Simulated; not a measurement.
# Br2N2Hf2, r2SCAN: a self-consistent calculation at fixed positions

Program: an electronic-structure code (development build), plane waves with its own PAW datasets. The cell is strained, with displaced atoms. It was generated, and needn't be a real material.

## Input

Lengths are in Å, energies in eV and positions fractional. Keys for the starting density, mixing and convergence are left out.

```yaml
crystal:
  lattice:
    - [4.168184, -0.033503, 0.063191]
    - [-0.028981, 3.61891, 0.023801]
    - [0.13269, 0.057777, 8.624168]
  atoms:
    - { symbol: Br, position: [0.235495, 0.28358, 0.339774] }
    - { symbol: Br, position: [0.776762, 0.736802, 0.661921] }
    - { symbol: "N", position: [0.278714, 0.257292, 0.935737] }
    - { symbol: "N", position: [0.751954, 0.708326, 0.028872] }
    - { symbol: Hf, position: [0.272827, 0.767574, 0.104512] }
    - { symbol: Hf, position: [0.718939, 0.258337, 0.904255] }
kpoints:
  mp_grid: { grid: [4, 5, 2], shift: [0.0, 0.0, 0.5] }
magnetization:
  spin_polarized: false
scf:
  occupations: { method: methfessel_paxton, width: 0.1716 }
  lower_state_search: "off"
hamiltonian:
  pseudopotentials: { kind: paw }
  xc: r2scan
basis:
  ecutwfc: 500
```

## Result

- Free energy: -37831.4163 eV per cell, -6305.2360 eV per atom (its zero depends on the PAW datasets)
- Energy extrapolated to zero smearing: -37831.4163 eV per cell
- Valence electrons: 76
- k-points at the start of the run: 20
- Spin: not polarised

Electrons near each atom are the smooth valence density's integral over a sphere (radii in Å: Br 1.40, N 1.02, Hf 1.40). The spheres may overlap, only waves up to 11 Å⁻¹ are summed, and the values aren't ionic charges.

| Atom | Electrons |
|---|---|
| Br 1 | 6.14 |
| Br 2 | 6.15 |
| N 3 | 5.11 |
| N 4 | 5.12 |
| Hf 5 | 23.97 |
| Hf 6 | 24.65 |

Long-wave Fourier components of the smooth valence density, as its integral over the cell times exp(-iG·r), in electrons:

| h k l | d, Å | Re | Im |
|---|---|---|---|
| 0 0 1 | 8.621 | 41.9 | 0.10 |
| 0 0 2 | 4.310 | 15.8 | 0.91 |
| 1 0 0 | 4.166 | -6.53 | -0.06 |
| 1 0 1 | 3.797 | -33.9 | 0.41 |
| 1 0 -1 | 3.707 | 20.3 | 1.36 |
| 0 1 0 | 3.618 | -1.28 | -0.18 |
| 0 1 1 | 3.353 | 18.2 | -1.91 |
| 0 1 -1 | 3.320 | -17.7 | 0.65 |
| 1 0 2 | 3.043 | -26.5 | 1.26 |
| 1 0 -2 | 2.951 | 20.9 | 4.04 |
| 0 0 3 | 2.873 | -0.92 | 2.29 |
| 0 1 2 | 2.790 | 38.9 | -3.74 |
| 1 -1 0 | 2.754 | -21.2 | -4.74 |
| 0 1 -2 | 2.753 | -39.2 | 1.48 |

This state isn't known to be the ground state.
